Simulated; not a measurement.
# Ca2PI, a composed functional: a self-consistent calculation at fixed positions

Program: an electronic-structure code (development build), plane waves with its own PAW datasets. The cell is a crystal's, with a point defect. It was generated, and needn't be a real material.

## Input

Lengths are in Å, energies in eV and positions fractional. Keys for the starting density, mixing and convergence are left out.

```yaml
crystal:
  lattice:
    - [4.416395, -0.033934, 0.146336]
    - [-2.237585, 3.637967, -0.037058]
    - [-1.966857, 1.295524, 7.430789]
  atoms:
    - { symbol: Ca, position: [0.227813, 0.777873, 0.657399] }
    - { symbol: Ca, position: [0.692369, 0.156268, 0.289535] }
    - { symbol: P, position: [0.992741, 0.986628, 0.988419] }
    - { symbol: I, position: [0.530341, 0.484817, 0.484586] }
kpoints:
  mp_grid: { grid: [3, 3, 2], shift: [0, 0, 0] }
magnetization:
  spin_polarized: false
scf:
  occupations: { method: fermi_dirac }
hamiltonian:
  pseudopotentials: { kind: paw }
  xc: { preset: r2scan0, exx: 0.117 }
basis:
  ecutwfc: 500
```

## Result

The hybrid ran on the mesh above. Its free energy and density were then corrected to a 5×5×3 mesh, by adding the change that an r2SCAN run showed between the two meshes.

- Free energy: -11930.6980 eV per cell, -2982.6745 eV per atom (its zero depends on the PAW datasets)
- Valence electrons: 42
- k-points at the start of the run: 10
- Spin: not polarised

Electrons near each atom are the smooth valence density's integral over a sphere (radii in Å: Ca 1.40, P 1.39, I 1.40). The spheres may overlap, only waves up to 11 Å⁻¹ are summed, and the values aren't ionic charges.

| Atom | Electrons |
|---|---|
| Ca 1 | 8.56 |
| Ca 2 | 8.55 |
| P 3 | 4.01 |
| I 4 | 15.43 |

Long-wave Fourier components of the smooth valence density, as the integral over the cell of the density times exp(-iG·r), in electrons:

| h k l | d, Å | Re | Im |
|---|---|---|---|
| 0 0 1 | 7.478 | -17.7 | -2.33 |
| 0 0 2 | 3.739 | 6.03 | -0.22 |
| 1 0 0 | 3.728 | -10.5 | 2.02 |
| 1 -1 -1 | 3.712 | -6.53 | 3.92 |
| 1 -1 0 | 3.646 | 1.34 | -3.98 |
| 0 1 0 | 3.562 | -4.30 | 0.09 |
| 1 0 -1 | 3.477 | 2.49 | -4.22 |
| 0 1 1 | 3.466 | 1.81 | -2.04 |
| 1 0 1 | 3.211 | 22.9 | 3.79 |
| 1 -1 -2 | 3.076 | 20.0 | -7.83 |
| 0 1 -1 | 3.014 | 19.5 | 0.31 |
| 1 -1 1 | 2.966 | -1.38 | 3.45 |
| 0 1 2 | 2.846 | -3.88 | -0.03 |
| 1 0 -2 | 2.781 | 1.03 | 2.76 |

This state isn't known to be the ground state.
